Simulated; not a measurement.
# Si2TmMn2, a composed functional: a self-consistent calculation at fixed positions

Program: an electronic-structure code (development build), plane waves with its own PAW datasets. The cell is a known structure type with other elements put in, at an estimated volume. It was generated, and needn't be a real material.

## Input

Lengths are in Å, energies in eV and positions fractional. Keys for the starting density, mixing and convergence are left out.

```yaml
crystal:
  lattice:
    - [0.0, 3.918102, 0.0]
    - [3.918102, 0.0, 0.0]
    - [1.959051, 1.959051, -5.118131]
  atoms:
    - { symbol: Si, position: [0.3786, 0.3786, 0.2428] }
    - { symbol: Si, position: [0.6214, 0.6214, 0.7572] }
    - { symbol: Tm, position: [0.0, 0.0, 0.0] }
    - { symbol: Mn, position: [0.75, 0.25, 0.5] }
    - { symbol: Mn, position: [0.25, 0.75, 0.5] }
kpoints:
  mp_grid: { grid: [5, 5, 4], shift: [0.0, 0.0, 0.0] }
magnetization:
  spin_polarized: false
scf:
  occupations: { method: fermi_dirac, width: 0.0289 }
  lower_state_search: "off"
hamiltonian:
  pseudopotentials: { kind: paw }
  xc: { exchange: rpw86, correlation: lyp }
basis:
  ecutwfc: 420
```

## Result

- Free energy: -22114.8482 eV per cell, -4422.9696 eV per atom (its zero depends on the PAW datasets)
- Energy extrapolated to zero smearing: -22114.8218 eV per cell
- Valence electrons: 61
- k-points at the start of the run: 33
- Spin: not polarised

Electrons near each atom are the smooth valence density's integral over a sphere (radii in Å: Si 1.40, Tm 1.40, Mn 1.40). The spheres may overlap, only waves up to 11 Å⁻¹ are summed, and the values aren't ionic charges.

| Atom | Electrons |
|---|---|
| Si 1 | 3.87 |
| Si 2 | 3.87 |
| Tm 3 | 20.93 |
| Mn 4 | 14.88 |
| Mn 5 | 14.88 |

Long-wave Fourier components of the smooth valence density, as its integral over the cell times exp(-iG·r), in electrons:

| h k l | d, Å | Re | Im |
|---|---|---|---|
| 0 0 1 | 5.118 | -6.33 | 0.00 |
| 0 1 0 | 3.659 | 14.9 | 0.00 |
| 0 1 1 | 3.659 | 14.9 | 0.00 |
| 1 0 0 | 3.659 | 14.9 | 0.00 |
| 1 0 1 | 3.659 | 14.9 | 0.00 |
| 1 1 1 | 2.771 | -3.01 | 0.00 |
| 1 -1 0 | 2.771 | -3.00 | 0.00 |
| 0 1 2 | 2.573 | 15.2 | 0.00 |
| 0 1 -1 | 2.573 | 15.2 | 0.00 |
| 1 0 2 | 2.573 | 15.2 | 0.00 |
| 1 0 -1 | 2.573 | 15.2 | 0.00 |
| 0 0 2 | 2.559 | 31.5 | 0.00 |
| 1 1 0 | 2.437 | 31.7 | 0.00 |
| 1 1 2 | 2.437 | 31.7 | 0.00 |

This state isn't known to be the ground state.
